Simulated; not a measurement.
# HgSnCu2S4, a composed functional: a self-consistent calculation at fixed positions

Program: an electronic-structure code (development build), plane waves with its own PAW datasets. The cell is strained, with displaced atoms. It was generated, and needn't be a real material.

## Input

Lengths are in Å, energies in eV and positions fractional. Keys for the starting density, mixing and convergence are left out.

```yaml
crystal:
  lattice:
    - [0.029549, 5.547739, 0.000377]
    - [5.381862, 0.029549, -0.039301]
    - [2.743952, 2.788277, -5.25165]
  atoms:
    - { symbol: Hg, position: [0.012916, 0.984109, 0.989298] }
    - { symbol: Sn, position: [0.432665, 0.489706, 0.990886] }
    - { symbol: Cu, position: [0.223354, 0.734564, 0.49877] }
    - { symbol: Cu, position: [0.750666, 0.291368, 0.480621] }
    - { symbol: S, position: [0.579985, 0.607448, 0.318781] }
    - { symbol: S, position: [0.398289, 0.883403, 0.733483] }
    - { symbol: S, position: [0.132901, 0.114899, 0.27384] }
    - { symbol: S, position: [0.866267, 0.376204, 0.765592] }
kpoints:
  mp_grid: { grid: [2, 2, 2], shift: [0, 0, 0] }
magnetization:
  spin_polarized: false
scf:
  occupations: { method: fermi_dirac, width: 0.0132 }
hamiltonian:
  pseudopotentials: { kind: paw }
  xc:
    exchange: pbe
    correlation: pbe
    exx: [{ coeff: 0.176, omega: 0.422 }, { coeff: 0.057 }]
basis:
  ecutwfc: 420
```

## Result

The hybrid ran on the mesh above. Its free energy and density were then corrected to a 4×4×4 mesh, by adding the change that a PBE run showed between the two meshes.

- Free energy: -36700.6769 eV per cell, -4587.5846 eV per atom (its zero depends on the PAW datasets)
- Valence electrons: 96
- k-points at the start of the run: 8
- Spin: not polarised

Electrons near each atom are the smooth valence density's integral over a sphere (radii in Å: Hg 1.40, Sn 1.40, Cu 1.40, S 1.32). The spheres may overlap, only waves up to 11 Å⁻¹ are summed, and the values aren't ionic charges.

| Atom | Electrons |
|---|---|
| Hg 1 | 18.82 |
| Sn 2 | 12.72 |
| Cu 3 | 19.12 |
| Cu 4 | 18.92 |
| S 5 | 5.65 |
| S 6 | 5.73 |
| S 7 | 5.75 |
| S 8 | 5.54 |

Long-wave Fourier components of the smooth valence density, as its integral over the cell times exp(-iG·r), in electrons:

| h k l | d, Å | Re | Im |
|---|---|---|---|
| 0 0 1 | 5.232 | -8.99 | -0.12 |
| 1 0 0 | 4.902 | 7.78 | -5.98 |
| 1 0 1 | 4.901 | 5.67 | -5.14 |
| 0 1 1 | 4.814 | 9.57 | 0.02 |
| 0 1 0 | 4.757 | -0.61 | 1.12 |
| 1 1 1 | 3.884 | -8.37 | 4.37 |
| 1 -1 0 | 3.842 | -8.04 | -4.13 |
| 1 1 2 | 3.134 | 51.4 | 21.4 |
| 1 -1 -1 | 3.112 | 48.4 | 12.9 |
| 1 1 0 | 3.103 | 49.5 | -6.83 |
| 1 -1 1 | 3.081 | 47.2 | -2.41 |
| 1 0 -1 | 2.953 | 2.85 | -4.67 |
| 1 0 2 | 2.952 | 3.76 | -3.44 |
| 0 1 2 | 2.946 | 1.54 | 0.32 |

This state isn't known to be the ground state.
